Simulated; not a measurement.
# Ir3B2O, r2SCAN: a self-consistent calculation at fixed positions

Program: an electronic-structure code (development build), plane waves with its own PAW datasets. The cell is a known structure type with other elements put in, at an estimated volume. It was generated, and needn't be a real material.

## Input

Lengths are in Å, energies in eV and positions fractional. Keys for the starting density, mixing and convergence are left out.

```yaml
crystal:
  lattice:
    - [2.444443, 4.2339, 0.0]
    - [-2.444443, 4.2339, 0.0]
    - [0.0, 0.0, 2.715458]
  atoms:
    - { symbol: Ir, position: [0.5, 0.5, 0.5] }
    - { symbol: Ir, position: [0.5, 0.0, 0.5] }
    - { symbol: Ir, position: [0.0, 0.5, 0.5] }
    - { symbol: B, position: [0.3333, 0.3334, 0.0] }
    - { symbol: B, position: [0.6666, 0.6667, 0.0] }
    - { symbol: O, position: [0.0, 0.0, 0.0] }
kpoints:
  mp_grid: { grid: [4, 4, 7], shift: [0.0, 0.0, 0.5] }
magnetization:
  spin_polarized: false
scf:
  occupations: { method: cold, width: 0.0157 }
  lower_state_search: "off"
hamiltonian:
  pseudopotentials: { kind: paw }
  xc: r2scan
basis:
  ecutwfc: 500
```

## Result

- Free energy: -36714.6831 eV per cell, -6119.1138 eV per atom (its zero depends on the PAW datasets)
- Energy extrapolated to zero smearing: -36714.6828 eV per cell
- Valence electrons: 63
- k-points at the start of the run: 28
- Spin: not polarised

Electrons near each atom are the smooth valence density's integral over a sphere (radii in Å: Ir 1.40, B 1.15, O 0.95). The spheres may overlap, only waves up to 11 Å⁻¹ are summed, and the values aren't ionic charges.

| Atom | Electrons |
|---|---|
| Ir 1 | 17.42 |
| Ir 2 | 17.42 |
| Ir 3 | 17.42 |
| B 4 | 4.71 |
| B 5 | 4.71 |
| O 6 | 5.34 |

Long-wave Fourier components of the smooth valence density, as its integral over the cell times exp(-iG·r), in electrons:

| h k l | d, Å | Re | Im |
|---|---|---|---|
| 1 1 0 | 4.234 | -9.60 | 0.00 |
| 0 1 0 | 4.234 | -9.60 | 0.00 |
| 1 0 0 | 4.234 | -9.60 | 0.00 |
| 0 0 1 | 2.716 | -20.4 | 0.00 |
| 1 2 0 | 2.444 | -2.18 | 0.00 |
| 2 1 0 | 2.444 | -2.18 | 0.00 |
| 1 -1 0 | 2.444 | -2.18 | 0.00 |
| 1 1 1 | 2.286 | 9.74 | 0.00 |
| 1 1 -1 | 2.286 | 9.74 | 0.00 |
| 0 1 1 | 2.286 | 9.74 | 0.00 |
| 0 1 -1 | 2.286 | 9.74 | 0.00 |
| 1 0 1 | 2.286 | 9.74 | 0.00 |
| 1 0 -1 | 2.286 | 9.74 | 0.00 |
| 2 2 0 | 2.117 | 21.5 | 0.00 |

This state isn't known to be the ground state.
